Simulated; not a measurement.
# Eu2Ca3YAl4, PBE: a self-consistent calculation at fixed positions

Program: an electronic-structure code (development build), plane waves with its own PAW datasets. The cell is a crystal's, with a point defect. It was generated, and needn't be a real material.

## Input

Lengths are in Å, energies in eV and positions fractional. Keys for the starting density, mixing and convergence are left out.

```yaml
crystal:
  lattice:
    - [6.965808, 3.98735, -0.082403]
    - [-2.313729, 3.973136, 0.054838]
    - [-0.119138, 0.041154, 7.985129]
  atoms:
    - { symbol: Eu, position: [0.987998, 0.991569, 0.996156] }
    - { symbol: Eu, position: [0.495596, 0.498881, 0.997265] }
    - { symbol: Ca, position: [0.167872, 0.508281, 0.258995] }
    - { symbol: "Y", position: [0.672498, 0.995766, 0.256932] }
    - { symbol: Ca, position: [0.334599, 0.996263, 0.733658] }
    - { symbol: Ca, position: [0.827475, 0.509626, 0.744115] }
    - { symbol: Al, position: [0.17142, 0.507094, 0.63108] }
    - { symbol: Al, position: [0.663129, 0.993385, 0.622186] }
    - { symbol: Al, position: [0.34269, 0.991086, 0.373513] }
    - { symbol: Al, position: [0.831793, 0.484853, 0.367615] }
kpoints:
  mp_grid: { grid: [3, 4, 3], shift: [0.0, 0.0, 0.0] }
magnetization:
  spin_polarized: false
scf:
  occupations: { method: fermi_dirac }
  lower_state_search: "off"
hamiltonian:
  pseudopotentials: { kind: paw }
  xc: pbe
basis:
  ecutwfc: 420
```

## Result

- Free energy: -28963.1989 eV per cell, -2896.3199 eV per atom (its zero depends on the PAW datasets)
- Energy extrapolated to zero smearing: -28962.1726 eV per cell
- Valence electrons: 87
- k-points at the start of the run: 19
- Spin: not polarised

Electrons near each atom are the smooth valence density's integral over a sphere (radii in Å: Eu 1.40, Ca 1.40, Y 1.40, Al 1.40). The spheres may overlap, only waves up to 11 Å⁻¹ are summed, and the values aren't ionic charges.

| Atom | Electrons |
|---|---|
| Eu 1 | 14.75 |
| Eu 2 | 14.74 |
| Ca 3 | 8.60 |
| Y 4 | 9.05 |
| Ca 5 | 8.65 |
| Ca 6 | 8.61 |
| Al 7 | 1.92 |
| Al 8 | 1.95 |
| Al 9 | 1.95 |
| Al 10 | 1.99 |

Long-wave Fourier components of the smooth valence density, as its integral over the cell times exp(-iG·r), in electrons:

| h k l | d, Å | Re | Im |
|---|---|---|---|
| 1 0 0 | 8.025 | -0.76 | 1.74 |
| 0 0 1 | 7.982 | 21.6 | -0.19 |
| 1 0 -1 | 5.718 | -0.16 | 1.32 |
| 1 0 1 | 5.602 | 0.92 | 1.01 |
| 0 1 0 | 4.597 | 0.26 | 1.90 |
| 0 1 1 | 4.025 | -0.67 | 0.40 |
| 2 0 0 | 4.012 | 6.74 | 2.59 |
| 1 -1 0 | 4.001 | 7.99 | 0.56 |
| 0 0 2 | 3.991 | -3.71 | 0.49 |
| 1 1 0 | 3.977 | 8.07 | 2.16 |
| 0 1 -1 | 3.943 | -0.31 | 0.44 |
| 1 -1 -1 | 3.622 | 4.27 | -0.22 |
| 2 0 -1 | 3.615 | 43.2 | 1.54 |
| 1 0 -2 | 3.603 | 0.55 | -0.38 |

This state isn't known to be the ground state.
